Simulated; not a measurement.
# O4Pt2, HSE06: a self-consistent calculation at fixed positions

Program: an electronic-structure code (development build), plane waves with its own PAW datasets. The cell is a known structure type with other elements put in, then strained and with its atoms displaced. It was generated, and needn't be a real material.

## Input

Lengths are in Å, energies in eV and positions fractional. Keys for the starting density, mixing and convergence are left out.

```yaml
crystal:
  lattice:
    - [4.095029, -0.001629, 0.008368]
    - [-0.001629, 4.102523, -0.000146]
    - [0.006588, -0.000115, 3.224838]
  atoms:
    - { symbol: O, position: [0.337955, 0.323959, 0.000263] }
    - { symbol: O, position: [0.180717, 0.830838, 0.503484] }
    - { symbol: O, position: [0.668845, 0.675304, 0.999186] }
    - { symbol: O, position: [0.831754, 0.178054, 0.50213] }
    - { symbol: Pt, position: [0.008034, 0.004182, 0.997057] }
    - { symbol: Pt, position: [0.505894, 0.498293, 0.501439] }
kpoints:
  mp_grid: { grid: [3, 3, 4], shift: [0, 0, 0] }
magnetization:
  spin_polarized: false
scf:
  occupations: { method: fermi_dirac, width: 0.0255 }
hamiltonian:
  pseudopotentials: { kind: paw }
  xc: hse06
basis:
  ecutwfc: 420
```

## Result

The hybrid ran on the mesh above. Its free energy and density were then corrected to a 5×5×6 mesh, by adding the change that a PBE run showed between the two meshes.

- Free energy: -27309.1754 eV per cell, -4551.5292 eV per atom (its zero depends on the PAW datasets)
- Valence electrons: 60
- k-points at the start of the run: 19
- Spin: not polarised

Electrons near each atom are the smooth valence density's integral over a sphere (radii in Å: O 0.95, Pt 1.40). The spheres may overlap, only waves up to 11 Å⁻¹ are summed, and the values aren't ionic charges.

| Atom | Electrons |
|---|---|
| O 1 | 6.02 |
| O 2 | 5.99 |
| O 3 | 5.99 |
| O 4 | 6.01 |
| Pt 5 | 18.34 |
| Pt 6 | 18.47 |

Long-wave Fourier components of the smooth valence density, as the integral over the cell of the density times exp(-iG·r), in electrons:

| h k l | d, Å | Re | Im |
|---|---|---|---|
| 0 1 0 | 4.103 | 0.12 | -0.62 |
| 1 0 0 | 4.095 | -0.52 | -0.25 |
| 0 0 1 | 3.225 | 0.00 | 0.49 |
| 1 -1 0 | 2.899 | 24.0 | -0.88 |
| 1 1 0 | 2.897 | 24.3 | -1.54 |
| 1 0 1 | 2.539 | 10.5 | -0.42 |
| 0 1 -1 | 2.535 | 10.9 | -0.19 |
| 0 1 1 | 2.535 | 10.8 | 0.10 |
| 1 0 -1 | 2.529 | 10.4 | -0.70 |
| 1 -1 1 | 2.159 | 10.5 | 0.12 |
| 1 1 1 | 2.158 | -10.2 | 0.46 |
| 1 -1 -1 | 2.153 | 10.4 | -0.17 |
| 1 1 -1 | 2.152 | -10.3 | -0.16 |
| 0 2 0 | 2.051 | 6.01 | -0.02 |

This state isn't known to be the ground state.
